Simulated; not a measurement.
# Co2N2, r2SCAN: a self-consistent calculation at fixed positions

Program: an electronic-structure code (development build), plane waves with its own PAW datasets. The cell is a known structure type with other elements put in, at an estimated volume. It was generated, and needn't be a real material.

## Input

Lengths are in Å, energies in eV and positions fractional. Keys for the starting density, mixing and convergence are left out.

```yaml
crystal:
  lattice:
    - [4.09041904, 2.04520952, 2.04520952]
    - [2.04520952, 4.09041904, 2.04520952]
    - [2.04520952, 2.04520952, 4.09041904]
  atoms:
    - { symbol: Co, position: [0.0, 0.0, 0.0], spin: 4.0 }
    - { symbol: Co, position: [0.5, 0.5, 0.5], spin: 4.0 }
    - { symbol: "N", position: [0.25, 0.25, 0.25] }
    - { symbol: "N", position: [0.75, 0.75, 0.75] }
kpoints:
  mp_grid: { grid: [7, 7, 7], shift: [0.0, 0.0, 0.0] }
magnetization:
  spin_polarized: true
scf:
  occupations: { method: fermi_dirac, width: 0.0109 }
hamiltonian:
  pseudopotentials: { kind: paw }
  xc: r2scan
basis:
  ecutwfc: 500
```

## Result

- Free energy: -11031.2090 eV per cell, -2757.8023 eV per atom (its zero depends on the PAW datasets)
- Energy extrapolated to zero smearing: -11031.2086 eV per cell
- Valence electrons: 44
- k-points at the start of the run: 172 (the crystal's symmetry wasn't imposed)
- Spin: collinear, with every site's spin moment under 0.01 μB

Electrons near each atom are the smooth valence density's integral over a sphere (radii in Å: Co 1.39, N 1.02). The spheres may overlap, only waves up to 11 Å⁻¹ are summed, and the values aren't ionic charges.

| Atom | Electrons |
|---|---|
| Co 1 | 17.21 |
| Co 2 | 17.21 |
| N 3 | 4.96 |
| N 4 | 4.96 |

Long-wave Fourier components of the smooth valence density, as its integral over the cell times exp(-iG·r), in electrons:

| h k l | d, Å | Re | Im |
|---|---|---|---|
| 2 2 2 | 2.362 | 16.5 | 0.00 |
| 0 1 1 | 2.362 | 16.5 | 0.00 |
| 1 0 1 | 2.362 | 16.5 | 0.00 |
| 1 1 0 | 2.362 | 16.5 | 0.00 |
| 1 1 2 | 2.045 | 23.7 | 0.00 |
| 1 2 1 | 2.045 | 23.7 | 0.00 |
| 2 1 1 | 2.045 | 23.7 | 0.00 |
| 0 1 -1 | 1.446 | 15.4 | 0.00 |
| 1 0 -1 | 1.446 | 15.4 | 0.00 |
| 1 -1 0 | 1.446 | 15.4 | 0.00 |
| 2 3 3 | 1.446 | 15.4 | 0.00 |
| 3 2 3 | 1.446 | 15.4 | 0.00 |
| 3 3 2 | 1.446 | 15.4 | 0.00 |
| 1 2 3 | 1.233 | 9.64 | 0.00 |

This state isn't known to be the ground state.
